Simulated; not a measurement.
# Sr2Cd4, r2SCAN: a self-consistent calculation at fixed positions

Program: an electronic-structure code (development build), plane waves with its own PAW datasets. The cell is strained, with displaced atoms. It was generated, and needn't be a real material.

## Input

Lengths are in Å, energies in eV and positions fractional. Keys for the starting density, mixing and convergence are left out.

```yaml
crystal:
  lattice:
    - [-2.63655, 4.274874, 4.405442]
    - [5.174059, -0.022852, -0.037481]
    - [2.600283, 4.064386, -4.227642]
  atoms:
    - { symbol: Sr, position: [0.278575, 0.025547, 0.192204] }
    - { symbol: Sr, position: [0.715946, 0.944857, 0.815399] }
    - { symbol: Cd, position: [0.913301, 0.333381, 0.198758] }
    - { symbol: Cd, position: [0.293686, 0.331012, 0.588965] }
    - { symbol: Cd, position: [0.078063, 0.654017, 0.778993] }
    - { symbol: Cd, position: [0.694685, 0.66224, 0.415585] }
kpoints:
  mp_grid: { grid: [3, 4, 3], shift: [0.0, 0.0, 0.0] }
magnetization:
  spin_polarized: false
scf:
  occupations: { method: fermi_dirac }
  lower_state_search: "off"
hamiltonian:
  pseudopotentials: { kind: paw }
  xc: r2scan
basis:
  ecutwfc: 500
```

## Result

- Free energy: -40184.8789 eV per cell, -6697.4798 eV per atom (its zero depends on the PAW datasets)
- Energy extrapolated to zero smearing: -40184.8215 eV per cell
- Valence electrons: 100
- k-points at the start of the run: 19
- Spin: not polarised

Electrons near each atom are the smooth valence density's integral over a sphere (radii in Å: Sr 1.40, Cd 1.40). The spheres may overlap, only waves up to 11 Å⁻¹ are summed, and the values aren't ionic charges.

| Atom | Electrons |
|---|---|
| Sr 1 | 7.97 |
| Sr 2 | 7.97 |
| Cd 3 | 18.76 |
| Cd 4 | 18.76 |
| Cd 5 | 18.77 |
| Cd 6 | 18.76 |

Long-wave Fourier components of the smooth valence density, as the integral over the cell of the density times exp(-iG·r), in electrons:

| h k l | d, Å | Re | Im |
|---|---|---|---|
| 1 0 0 | 6.114 | 17.2 | 0.39 |
| 0 0 1 | 5.856 | -15.8 | 0.92 |
| 1 -1 -1 | 4.460 | -33.6 | 0.48 |
| 1 -1 0 | 4.412 | 3.80 | 0.80 |
| 0 1 0 | 4.404 | -21.6 | 0.13 |
| 0 1 1 | 4.379 | -0.43 | -3.09 |
| 1 0 -1 | 4.295 | -5.31 | 0.42 |
| 1 0 1 | 4.167 | 34.3 | 2.80 |
| 2 -1 -1 | 3.132 | -23.0 | -0.30 |
| 2 -1 0 | 3.090 | -39.3 | 0.01 |
| 1 1 0 | 3.082 | -23.6 | -1.59 |
| 2 0 0 | 3.057 | -16.9 | -1.16 |
| 1 -1 -2 | 3.050 | 27.8 | -2.11 |
| 1 1 1 | 3.050 | -30.6 | -4.20 |

This state isn't known to be the ground state.
